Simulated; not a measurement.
# F6TlCs3, HSE06: a self-consistent calculation at fixed positions

Program: an electronic-structure code (development build), plane waves with its own PAW datasets. The cell is strained, with displaced atoms. It was generated, and needn't be a real material.

## Input

Lengths are in Å, energies in eV and positions fractional. Keys for the starting density, mixing and convergence are left out.

```yaml
crystal:
  lattice:
    - [-0.000985, 6.837331, 0.000743]
    - [6.842536, -0.000985, -0.002074]
    - [3.422248, 3.417646, -4.857109]
  atoms:
    - { symbol: F, position: [0.011212, 0.289944, 0.99407] }
    - { symbol: F, position: [0.303349, 0.01082, 0.978124] }
    - { symbol: F, position: [0.998679, 0.711331, 0.99964] }
    - { symbol: F, position: [0.710317, 0.998747, 0.005664] }
    - { symbol: Tl, position: [0.996424, 0.989982, 3.4e-05] }
    - { symbol: F, position: [0.205401, 0.210226, 0.579523] }
    - { symbol: F, position: [0.792308, 0.784455, 0.428541] }
    - { symbol: Cs, position: [0.493279, 0.493808, 0.006013] }
    - { symbol: Cs, position: [0.743274, 0.245232, 0.50775] }
    - { symbol: Cs, position: [0.249779, 0.739987, 0.502764] }
kpoints:
  mp_grid: { grid: [2, 2, 2], shift: [0, 0, 0] }
magnetization:
  spin_polarized: false
scf:
  occupations: { method: cold, width: 0.0148 }
hamiltonian:
  pseudopotentials: { kind: paw }
  xc: hse06
basis:
  ecutwfc: 420
```

## Result

The hybrid ran on the mesh above. Its free energy and density were then corrected to a 3×3×4 mesh, by adding the change that a PBE run showed between the two meshes.

- Free energy: -33329.0467 eV per cell, -3332.9047 eV per atom (its zero depends on the PAW datasets)
- Valence electrons: 82
- k-points at the start of the run: 8
- Spin: not polarised

Electrons near each atom are the smooth valence density's integral over a sphere (radii in Å: F 0.96, Tl 1.40, Cs 1.40). The spheres may overlap, only waves up to 11 Å⁻¹ are summed, and the values aren't ionic charges.

| Atom | Electrons |
|---|---|
| F 1 | 6.77 |
| F 2 | 6.78 |
| F 3 | 6.82 |
| F 4 | 6.81 |
| Tl 5 | 12.06 |
| F 6 | 6.77 |
| F 7 | 6.76 |
| Cs 8 | 6.69 |
| Cs 9 | 6.72 |
| Cs 10 | 6.71 |

Long-wave Fourier components of the smooth valence density, as its integral over the cell times exp(-iG·r), in electrons:

| h k l | d, Å | Re | Im |
|---|---|---|---|
| 0 1 1 | 5.595 | 18.0 | 0.81 |
| 0 1 0 | 5.592 | 17.1 | 0.02 |
| 1 0 0 | 5.592 | 17.0 | -0.28 |
| 1 0 1 | 5.590 | 17.5 | -0.06 |
| 0 0 1 | 4.856 | 18.5 | 1.37 |
| 1 -1 0 | 4.837 | 11.0 | -0.09 |
| 1 1 1 | 4.836 | 10.4 | 0.73 |
| 1 -1 -1 | 3.428 | 2.56 | 0.10 |
| 1 1 2 | 3.427 | 3.56 | 0.90 |
| 1 1 0 | 3.426 | 1.48 | 1.60 |
| 1 -1 1 | 3.426 | 3.71 | -0.55 |
| 0 2 1 | 3.421 | 32.4 | 1.45 |
| 2 0 1 | 3.419 | 32.5 | 0.33 |
| 0 1 2 | 2.927 | 4.94 | 1.47 |

This state isn't known to be the ground state.
